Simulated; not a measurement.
# As2SN2, r2SCAN with spin-orbit coupling: a self-consistent calculation at fixed positions

Program: an electronic-structure code (development build), plane waves with its own PAW datasets. The cell is a known structure type with other elements put in, then strained and with its atoms displaced. It was generated, and needn't be a real material.

## Input

Lengths are in Å, energies in eV and positions fractional. Keys for the starting density, mixing and convergence are left out.

```yaml
crystal:
  lattice:
    - [1.880198, 3.286604, 0.030916]
    - [-1.877143, 3.28484, -0.066845]
    - [0.173881, -0.036896, 6.926827]
  atoms:
    - { symbol: As, position: [0.68132, 0.696393, 0.310875] }
    - { symbol: As, position: [0.358602, 0.32498, 0.737485] }
    - { symbol: S, position: [0.960771, 0.006732, 0.00215] }
    - { symbol: "N", position: [0.747854, 0.631766, 0.613269] }
    - { symbol: "N", position: [0.364369, 0.332302, 0.379112] }
kpoints:
  mp_grid: { grid: [6, 6, 3], shift: [0.5, 0.0, 0.0] }
magnetization:
  noncollinear: true
  spin_orbit: true
scf:
  occupations: { method: fermi_dirac }
hamiltonian:
  pseudopotentials: { kind: paw_fr }
  xc: r2scan
basis:
  ecutwfc: 500
```

## Result

- Free energy: -11392.3048 eV per cell, -2278.4610 eV per atom (its zero depends on the PAW datasets)
- Energy extrapolated to zero smearing: -11392.2518 eV per cell
- Valence electrons: 46
- k-points at the start of the run: 54
- Spin: spinor wavefunctions, with every site's spin moment under 0.01 μB

Electrons near each atom are the smooth valence density's integral over a sphere (radii in Å: As 1.40, S 1.32, N 1.02). The spheres may overlap, only waves up to 11 Å⁻¹ are summed, and the values aren't ionic charges.

| Atom | Electrons |
|---|---|
| As 1 | 13.78 |
| As 2 | 13.55 |
| S 3 | 5.07 |
| N 4 | 4.54 |
| N 5 | 4.53 |

Long-wave Fourier components of the smooth valence density, as its integral over the cell times exp(-iG·r), in electrons:

| h k l | d, Å | Re | Im |
|---|---|---|---|
| 0 0 1 | 6.920 | -7.81 | 0.72 |
| 0 0 2 | 3.460 | -14.4 | 5.66 |
| 1 1 0 | 3.286 | -12.6 | 3.83 |
| 1 0 0 | 3.261 | -10.5 | 3.01 |
| 0 1 0 | 3.257 | -9.40 | -0.06 |
| 0 1 -1 | 3.005 | -6.73 | -0.87 |
| 1 0 1 | 2.995 | 18.2 | -3.77 |
| 1 1 -1 | 2.981 | 19.7 | 0.05 |
| 1 1 1 | 2.956 | -3.64 | 3.55 |
| 1 0 -1 | 2.907 | -5.89 | -1.88 |
| 0 1 1 | 2.892 | 20.3 | -4.28 |
| 0 1 -2 | 2.433 | 9.59 | 2.69 |
| 1 0 2 | 2.421 | 7.56 | -1.79 |
| 1 1 -2 | 2.396 | 7.92 | -0.52 |

A later search on this cell and these settings reached a state 3.7 meV per atom lower, so the state above isn't the ground state.
